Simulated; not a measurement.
# LaN, HSE06 with spin-orbit coupling: a self-consistent calculation at fixed positions

Program: an electronic-structure code (development build), plane waves with its own PAW datasets. The cell is a known structure type with other elements put in, at an estimated volume. It was generated, and needn't be a real material.

## Input

Lengths are in Å, energies in eV and positions fractional. Keys for the starting density, mixing and convergence are left out.

```yaml
crystal:
  lattice:
    - [0.0, 2.554335, 2.554335]
    - [2.554335, 0.0, 2.554335]
    - [2.554335, 2.554335, 0.0]
  atoms:
    - { symbol: La, position: [0.0, 0.0, 0.0] }
    - { symbol: "N", position: [0.5, 0.5, 0.5] }
kpoints:
  mp_grid: { grid: [4, 4, 4], shift: [0, 0, 0] }
magnetization:
  noncollinear: true
  spin_orbit: true
scf:
  occupations: { method: fermi_dirac }
hamiltonian:
  pseudopotentials: { kind: paw_fr }
  xc: hse06
basis:
  ecutwfc: 420
```

## Result

The hybrid ran on the mesh above. Its free energy and density were then corrected to a 6×6×6 mesh, by adding the change that a PBE run showed between the two meshes.

- Free energy: -6639.3520 eV per cell, -3319.6760 eV per atom (its zero depends on the PAW datasets)
- Valence electrons: 16
- k-points at the start of the run: 8
- Spin: spinor wavefunctions, with every site's spin moment under 0.01 μB

Electrons near each atom are the smooth valence density's integral over a sphere (radii in Å: La 1.40, N 1.02). The spheres may overlap, only waves up to 11 Å⁻¹ are summed, and the values aren't ionic charges.

| Atom | Electrons |
|---|---|
| La 1 | 8.34 |
| N 2 | 4.86 |

Long-wave Fourier components of the smooth valence density, as its integral over the cell times exp(-iG·r), in electrons:

| h k l | d, Å | Re | Im |
|---|---|---|---|
| 0 0 1 | 2.950 | 0.42 | 0.00 |
| 0 1 0 | 2.950 | 0.42 | 0.00 |
| 1 0 0 | 2.950 | 0.42 | 0.00 |
| 1 1 1 | 2.950 | 0.42 | 0.00 |
| 0 1 1 | 2.554 | 6.03 | 0.00 |
| 1 0 1 | 2.554 | 6.03 | 0.00 |
| 1 1 0 | 2.554 | 6.03 | 0.00 |
| 0 1 -1 | 1.806 | 2.47 | 0.00 |
| 1 0 -1 | 1.806 | 2.47 | 0.00 |
| 1 1 2 | 1.806 | 2.47 | 0.00 |
| 1 2 1 | 1.806 | 2.47 | 0.00 |
| 1 -1 0 | 1.806 | 2.47 | 0.00 |
| 2 1 1 | 1.806 | 2.47 | 0.00 |
| 0 1 2 | 1.540 | -0.82 | 0.00 |

This state isn't known to be the ground state.
